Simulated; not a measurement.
# Mn2Bi2, PBE: a self-consistent calculation at fixed positions

Program: an electronic-structure code (development build), plane waves with its own PAW datasets. The cell is strained, with displaced atoms. It was generated, and needn't be a real material.

## Input

Lengths are in Å, energies in eV and positions fractional. Keys for the starting density, mixing and convergence are left out.

```yaml
crystal:
  lattice:
    - [4.283283, 0.094285, 0.039919]
    - [-2.059988, 3.777602, -0.05133]
    - [0.056815, -0.051556, 6.252282]
  atoms:
    - { symbol: Mn, position: [0.024625, 0.025508, 0.979518] }
    - { symbol: Mn, position: [0.929594, 0.885243, 0.51232] }
    - { symbol: Bi, position: [0.245187, 0.608861, 0.258011] }
    - { symbol: Bi, position: [0.632109, 0.378867, 0.834855] }
kpoints:
  mp_grid: { grid: [5, 5, 3], shift: [0.5, 0.0, 0.0] }
magnetization:
  spin_polarized: false
scf:
  occupations: { method: fermi_dirac }
  lower_state_search: "off"
hamiltonian:
  pseudopotentials: { kind: paw }
  xc: pbe
basis:
  ecutwfc: 420
```

## Result

- Free energy: -32586.0510 eV per cell, -8146.5128 eV per atom (its zero depends on the PAW datasets)
- Energy extrapolated to zero smearing: -32585.8484 eV per cell
- Valence electrons: 60
- k-points at the start of the run: 38
- Spin: not polarised

Electrons near each atom are the smooth valence density's integral over a sphere (radii in Å: Mn 1.40, Bi 1.40). The spheres may overlap, only waves up to 11 Å⁻¹ are summed, and the values aren't ionic charges.

| Atom | Electrons |
|---|---|
| Mn 1 | 14.40 |
| Mn 2 | 14.04 |
| Bi 3 | 12.83 |
| Bi 4 | 12.93 |

Long-wave Fourier components of the smooth valence density, as the integral over the cell of the density times exp(-iG·r), in electrons:

| h k l | d, Å | Re | Im |
|---|---|---|---|
| 0 0 1 | 6.251 | 5.74 | 1.08 |
| 0 1 0 | 3.822 | 5.74 | 5.33 |
| 1 0 0 | 3.805 | 16.0 | 0.62 |
| 1 -1 0 | 3.667 | 16.3 | -5.50 |
| 0 1 -1 | 3.286 | -10.5 | -15.6 |
| 1 0 1 | 3.263 | -16.2 | -5.78 |
| 1 0 -1 | 3.239 | 12.0 | 0.31 |
| 0 1 1 | 3.236 | 9.85 | -8.90 |
| 1 -1 1 | 3.197 | 14.4 | 6.01 |
| 1 -1 -1 | 3.130 | -12.9 | -8.90 |
| 0 0 2 | 3.125 | 8.58 | 9.20 |
| 0 1 -2 | 2.440 | 17.4 | 5.66 |
| 1 0 2 | 2.425 | 15.9 | 3.72 |
| 1 -1 2 | 2.408 | 25.3 | -3.57 |

This state isn't known to be the ground state. Spin polarisation was switched off, and a magnetic state may lie much lower.
